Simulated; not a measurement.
# Cu2FeSnS4, PBE +U: a self-consistent calculation at fixed positions

Program: an electronic-structure code (development build), plane waves with its own PAW datasets. The cell is a slab in vacuum. It was generated, and needn't be a real material.

## Input

Lengths are in Å, energies in eV and positions fractional. Keys for the starting density, mixing and convergence are left out.

```yaml
crystal:
  lattice:
    - [5.393135, 0.0, 0.0]
    - [3.077388, -5.756637, 0.0]
    - [0.0, 0.0, 21.01411489]
  atoms:
    - { symbol: Cu, position: [0.555494, 0.890515, 0.59550997], spin: 1.0 }
    - { symbol: Cu, position: [0.136327, 0.685115, 0.47817164], spin: 1.0 }
    - { symbol: Fe, position: [0.852652, 0.263556, 0.54466318], spin: -4.0 }
    - { symbol: Sn, position: [0.47353, 0.061726, 0.43409546] }
    - { symbol: S, position: [0.550872, 0.387304, 0.44979489] }
    - { symbol: S, position: [0.27499, 0.98134, 0.50928382] }
    - { symbol: S, position: [0.980733, 0.566783, 0.56106481] }
    - { symbol: S, position: [0.891462, 0.753446, 0.40449003] }
kpoints:
  mp_grid: { grid: [4, 3, 1], shift: [0.5, 0.5, 0.0] }
magnetization:
  spin_polarized: true
scf:
  occupations: { method: gaussian, width: 0.0927 }
hamiltonian:
  pseudopotentials: { kind: paw }
  xc: pbe
  hubbard:
    sites:
      - { species: Cu, l: d, u_eff: 2.51 }
      - { species: Fe, l: d, u_eff: 5.46 }
    projectors: all-electron-ortho-atomic
efield:
  axis: 3
  dipole_correction: true
basis:
  ecutwfc: 420
```

## Result

- Free energy: -27357.9202 eV per cell, -3419.7400 eV per atom (its zero depends on the PAW datasets)
- Energy extrapolated to zero smearing: -27357.9202 eV per cell
- Valence electrons: 92
- k-points at the start of the run: 6
- Spin: collinear
- Total spin moment of the cell: about -4.0 μB

Electrons near each atom are the smooth valence density's integral over a sphere (radii in Å: Cu 1.40, Fe 1.40, Sn 1.40, S 1.32). The spheres may overlap, only waves up to 11 Å⁻¹ are summed, and the values aren't ionic charges. The spin moments are the program's own, from other spheres that don't overlap.

| Atom | Electrons | Spin moment, μB |
|---|---|---|
| Cu 1 | 18.29 | -0.01 |
| Cu 2 | 19.21 | -0.01 |
| Fe 3 | 15.07 | -3.41 |
| Sn 4 | 12.64 | 0.00 |
| S 5 | 5.37 | -0.01 |
| S 6 | 5.74 | -0.02 |
| S 7 | 5.32 | -0.02 |
| S 8 | 5.64 | -0.01 |

Long-wave Fourier components of the smooth valence density, as the integral over the cell of the density times exp(-iG·r), in electrons:

| h k l | d, Å | Re | Im |
|---|---|---|---|
| 0 0 1 | 21.014 | -84.0 | 4.26 |
| 0 0 2 | 10.507 | 62.6 | -6.67 |
| 0 0 3 | 7.005 | -35.2 | 6.03 |
| 0 1 0 | 5.757 | 12.6 | 13.0 |
| 0 1 1 | 5.552 | -10.9 | -7.39 |
| 0 1 -1 | 5.552 | -9.02 | -14.4 |
| 0 0 4 | 5.253 | 9.78 | -2.20 |
| 0 1 2 | 5.049 | 3.39 | 0.31 |
| 0 1 -2 | 5.049 | 2.41 | 11.0 |
| 1 1 0 | 5.003 | -12.4 | 5.11 |
| 1 1 1 | 4.867 | 19.4 | -9.62 |
| 1 1 -1 | 4.867 | -2.54 | -0.84 |
| 1 0 0 | 4.756 | -4.16 | 2.56 |
| 1 0 1 | 4.639 | -4.83 | -3.75 |

This state isn't known to be the ground state.
